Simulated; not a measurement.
# Ag5Ba2LaS6, LDA: a self-consistent calculation at fixed positions

Program: an electronic-structure code (development build), plane waves with its own PAW datasets. The cell is strained, with displaced atoms. It was generated, and needn't be a real material.

## Input

Lengths are in Å, energies in eV and positions fractional. Keys for the starting density, mixing and convergence are left out.

```yaml
crystal:
  lattice:
    - [-0.021822, 4.047731, 0.03087]
    - [6.659895, -2.059752, 0.055026]
    - [0.785718, -0.086415, -11.059832]
  atoms:
    - { symbol: Ag, position: [0.019124, 0.015222, 0.764017] }
    - { symbol: Ag, position: [0.010077, 0.942069, 0.26365] }
    - { symbol: Ag, position: [0.999207, 0.9738, 0.996894] }
    - { symbol: Ba, position: [0.253284, 0.47553, 0.307136] }
    - { symbol: Ba, position: [0.757233, 0.505562, 0.689763] }
    - { symbol: La, position: [0.506029, 0.969521, 0.498232] }
    - { symbol: S, position: [0.150541, 0.318226, 0.900365] }
    - { symbol: S, position: [0.877175, 0.690097, 0.122504] }
    - { symbol: S, position: [0.032023, 0.266345, 0.569028] }
    - { symbol: S, position: [0.901994, 0.720684, 0.449677] }
    - { symbol: Ag, position: [0.358742, 0.685562, 0.965826] }
    - { symbol: Ag, position: [0.676012, 0.344665, 0.034158] }
    - { symbol: S, position: [0.492237, 0.829262, 0.726775] }
    - { symbol: S, position: [0.594476, 0.171836, 0.272571] }
kpoints:
  mp_grid: { grid: [5, 3, 2], shift: [0.5, 0.0, 0.0] }
magnetization:
  spin_polarized: false
scf:
  occupations: { method: gaussian, width: 0.0738 }
  lower_state_search: "off"
hamiltonian:
  pseudopotentials: { kind: paw }
  xc: lda
basis:
  ecutwfc: 420
```

## Result

- Free energy: -60156.2833 eV per cell, -4296.8774 eV per atom (its zero depends on the PAW datasets)
- Energy extrapolated to zero smearing: -60156.2833 eV per cell
- Valence electrons: 162
- k-points at the start of the run: 16
- Spin: not polarised

Electrons near each atom are the smooth valence density's integral over a sphere (radii in Å: Ag 1.40, Ba 1.40, La 1.40, S 1.32). The spheres may overlap, only waves up to 11 Å⁻¹ are summed, and the values aren't ionic charges.

| Atom | Electrons |
|---|---|
| Ag 1 | 18.33 |
| Ag 2 | 18.29 |
| Ag 3 | 18.26 |
| Ba 4 | 7.44 |
| Ba 5 | 7.48 |
| La 6 | 8.42 |
| S 7 | 5.39 |
| S 8 | 5.53 |
| S 9 | 5.44 |
| S 10 | 5.54 |
| Ag 11 | 18.04 |
| Ag 12 | 18.08 |
| S 13 | 5.60 |
| S 14 | 5.43 |

Long-wave Fourier components of the smooth valence density, as the integral over the cell of the density times exp(-iG·r), in electrons:

| h k l | d, Å | Re | Im |
|---|---|---|---|
| 0 0 1 | 11.067 | 34.1 | 0.19 |
| 0 1 0 | 6.637 | 26.5 | 9.62 |
| 0 1 1 | 5.849 | -3.27 | 3.84 |
| 0 1 -1 | 5.547 | -4.65 | -0.05 |
| 0 0 2 | 5.533 | 11.1 | 5.24 |
| 0 1 2 | 4.382 | -25.3 | 8.12 |
| 0 1 -2 | 4.130 | -10.5 | -5.69 |
| 1 -1 0 | 3.882 | 23.5 | -5.71 |
| 1 0 0 | 3.861 | 27.0 | 2.30 |
| 1 -1 -1 | 3.700 | 20.7 | -4.94 |
| 0 0 3 | 3.689 | 36.6 | 2.25 |
| 1 0 1 | 3.649 | 6.43 | -1.31 |
| 1 0 -1 | 3.642 | -0.57 | -0.19 |
| 1 -1 1 | 3.627 | -6.02 | -1.04 |

This state isn't known to be the ground state.
